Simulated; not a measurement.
# CsFe2Sb2, PBE with spin-orbit coupling: a self-consistent calculation at fixed positions

Program: an electronic-structure code (development build), plane waves with its own PAW datasets. The cell is strained, with displaced atoms. It was generated, and needn't be a real material.

## Input

Lengths are in Å, energies in eV and positions fractional. Keys for the starting density, mixing and convergence are left out.

```yaml
crystal:
  lattice:
    - [-0.015186, 4.18877, 0.011432]
    - [4.145467, -0.015186, 0.012001]
    - [2.043284, 2.065972, -7.618954]
  atoms:
    - { symbol: Cs, position: [0.964089, 0.013185, 0.011532] }
    - { symbol: Fe, position: [0.771578, 0.276499, 0.505493], spin: 4, spin_axis: [0.25058, 0.25336, -0.93435] }
    - { symbol: Fe, position: [0.224517, 0.727174, 0.511316], spin: -4, spin_axis: [0.25058, 0.25336, -0.93435] }
    - { symbol: Sb, position: [0.448909, 0.427199, 0.229887] }
    - { symbol: Sb, position: [0.623423, 0.645465, 0.756057] }
kpoints:
  mp_grid: { grid: [5, 5, 3], shift: [0.5, 0.0, 0.5] }
magnetization:
  noncollinear: true
  spin_orbit: true
scf:
  occupations: { method: fermi_dirac }
hamiltonian:
  pseudopotentials: { kind: paw_fr }
  xc: pbe
basis:
  ecutwfc: 420
```

## Result

- Free energy: -27608.0649 eV per cell, -5521.6130 eV per atom (its zero depends on the PAW datasets)
- Energy extrapolated to zero smearing: -27607.9771 eV per cell
- Valence electrons: 71
- k-points at the start of the run: 75
- Spin: spinor wavefunctions
- Total spin moment of the cell: about (1.9, -1.7, 4.9) μB

Electrons near each atom are the smooth valence density's integral over a sphere (radii in Å: Cs 1.40, Fe 1.40, Sb 1.40). The spheres may overlap, only waves up to 11 Å⁻¹ are summed, and the values aren't ionic charges. The spin moments are the program's own, under a smooth weight round each atom that overlaps its neighbours', so an atom can show some of a neighbour's spin and they needn't add up to the total.

| Atom | Electrons | Spin moment (x, y, z), μB |
|---|---|---|
| Cs 1 | 6.78 | 0.00, 0.00, -0.01 |
| Fe 2 | 15.11 | 0.93, -0.85, 2.45 |
| Fe 3 | 15.12 | 0.94, -0.89, 2.43 |
| Sb 4 | 13.10 | -0.03, 0.03, -0.07 |
| Sb 5 | 13.12 | -0.02, 0.02, -0.06 |

Long-wave Fourier components of the smooth valence density, as its integral over the cell times exp(-iG·r), in electrons:

| h k l | d, Å | Re | Im |
|---|---|---|---|
| 0 0 1 | 7.630 | -20.5 | 1.15 |
| 1 0 0 | 4.045 | -9.67 | 5.31 |
| 1 0 1 | 4.034 | -11.4 | 3.20 |
| 0 1 0 | 4.006 | -15.8 | 3.46 |
| 0 1 1 | 3.994 | -6.63 | 1.81 |
| 0 0 2 | 3.815 | 8.88 | -5.17 |
| 1 0 -1 | 3.242 | 7.45 | -1.53 |
| 1 0 2 | 3.225 | 20.1 | -1.95 |
| 0 1 -1 | 3.223 | 17.7 | -2.75 |
| 0 1 2 | 3.204 | 12.6 | -2.16 |
| 1 -1 0 | 2.957 | -2.34 | 0.34 |
| 1 1 1 | 2.936 | -3.12 | -5.47 |
| 1 -1 1 | 2.758 | 23.1 | -0.07 |
| 1 -1 -1 | 2.757 | 27.4 | 2.40 |

This state isn't known to be the ground state.
